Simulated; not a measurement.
# Zn2Co4O8, a composed functional: a self-consistent calculation at fixed positions

Program: an electronic-structure code (development build), plane waves with its own PAW datasets. The cell is a known structure type with other elements put in, then strained and with its atoms displaced. It was generated, and needn't be a real material.

## Input

Lengths are in Å, energies in eV and positions fractional. Keys for the starting density, mixing and convergence are left out.

```yaml
crystal:
  lattice:
    - [-0.037517, 4.040608, 4.294954]
    - [4.167537, 0.061937, 4.1955]
    - [4.253172, 4.026789, -0.023698]
  atoms:
    - { symbol: Zn, position: [0.008929, 0.980363, 0.001502] }
    - { symbol: Zn, position: [0.268387, 0.231699, 0.254942] }
    - { symbol: Co, position: [0.618099, 0.636202, 0.615934] }
    - { symbol: Co, position: [0.123598, 0.637361, 0.610431] }
    - { symbol: Co, position: [0.620953, 0.620234, 0.138066] }
    - { symbol: Co, position: [0.62495, 0.127555, 0.623237] }
    - { symbol: O, position: [0.382094, 0.388721, 0.377367] }
    - { symbol: O, position: [0.39505, 0.883501, 0.857314] }
    - { symbol: O, position: [0.36732, 0.379437, 0.865891] }
    - { symbol: O, position: [0.859168, 0.393671, 0.879345] }
    - { symbol: O, position: [0.848759, 0.378078, 0.386355] }
    - { symbol: O, position: [0.853223, 0.880706, 0.887139] }
    - { symbol: O, position: [0.39881, 0.860677, 0.370131] }
    - { symbol: O, position: [0.863232, 0.876748, 0.382398] }
kpoints:
  mp_grid: { grid: [4, 4, 4], shift: [0.5, 0.0, 0.0] }
magnetization:
  spin_polarized: false
scf:
  occupations: { method: fermi_dirac }
  lower_state_search: "off"
hamiltonian:
  pseudopotentials: { kind: paw }
  xc: { exchange: r2scan, correlation: pbesol }
basis:
  ecutwfc: 500
```

## Result

- Free energy: -31761.5963 eV per cell, -2268.6854 eV per atom (its zero depends on the PAW datasets)
- Energy extrapolated to zero smearing: -31761.5956 eV per cell
- Valence electrons: 140
- k-points at the start of the run: 32
- Spin: not polarised

Electrons near each atom are the smooth valence density's integral over a sphere (radii in Å: Zn 1.40, Co 1.39, O 0.95). The spheres may overlap, only waves up to 11 Å⁻¹ are summed, and the values aren't ionic charges.

| Atom | Electrons |
|---|---|
| Zn 1 | 12.44 |
| Zn 2 | 12.34 |
| Co 3 | 16.93 |
| Co 4 | 16.65 |
| Co 5 | 16.99 |
| Co 6 | 16.95 |
| O 7 | 5.72 |
| O 8 | 5.71 |
| O 9 | 5.68 |
| O 10 | 5.65 |
| O 11 | 5.70 |
| O 12 | 5.72 |
| O 13 | 5.81 |
| O 14 | 5.72 |

Long-wave Fourier components of the smooth valence density, as its integral over the cell times exp(-iG·r), in electrons:

| h k l | d, Å | Re | Im |
|---|---|---|---|
| 1 0 0 | 4.856 | -15.4 | 12.4 |
| 0 0 1 | 4.835 | -14.1 | 8.75 |
| 1 1 1 | 4.805 | -12.3 | -11.2 |
| 0 1 0 | 4.708 | -9.37 | 13.9 |
| 1 1 0 | 4.255 | 0.72 | 0.71 |
| 0 1 1 | 4.228 | 1.82 | 0.27 |
| 1 0 1 | 4.002 | 2.37 | 0.72 |
| 1 0 -1 | 3.044 | 17.0 | -1.65 |
| 1 2 1 | 2.956 | 16.6 | 3.80 |
| 2 1 1 | 2.943 | 16.7 | -2.23 |
| 1 1 2 | 2.924 | 16.6 | 2.01 |
| 1 -1 0 | 2.889 | 16.3 | -2.02 |
| 0 1 -1 | 2.889 | 16.0 | -2.64 |
| 2 1 0 | 2.581 | 25.6 | 25.5 |

This state isn't known to be the ground state.
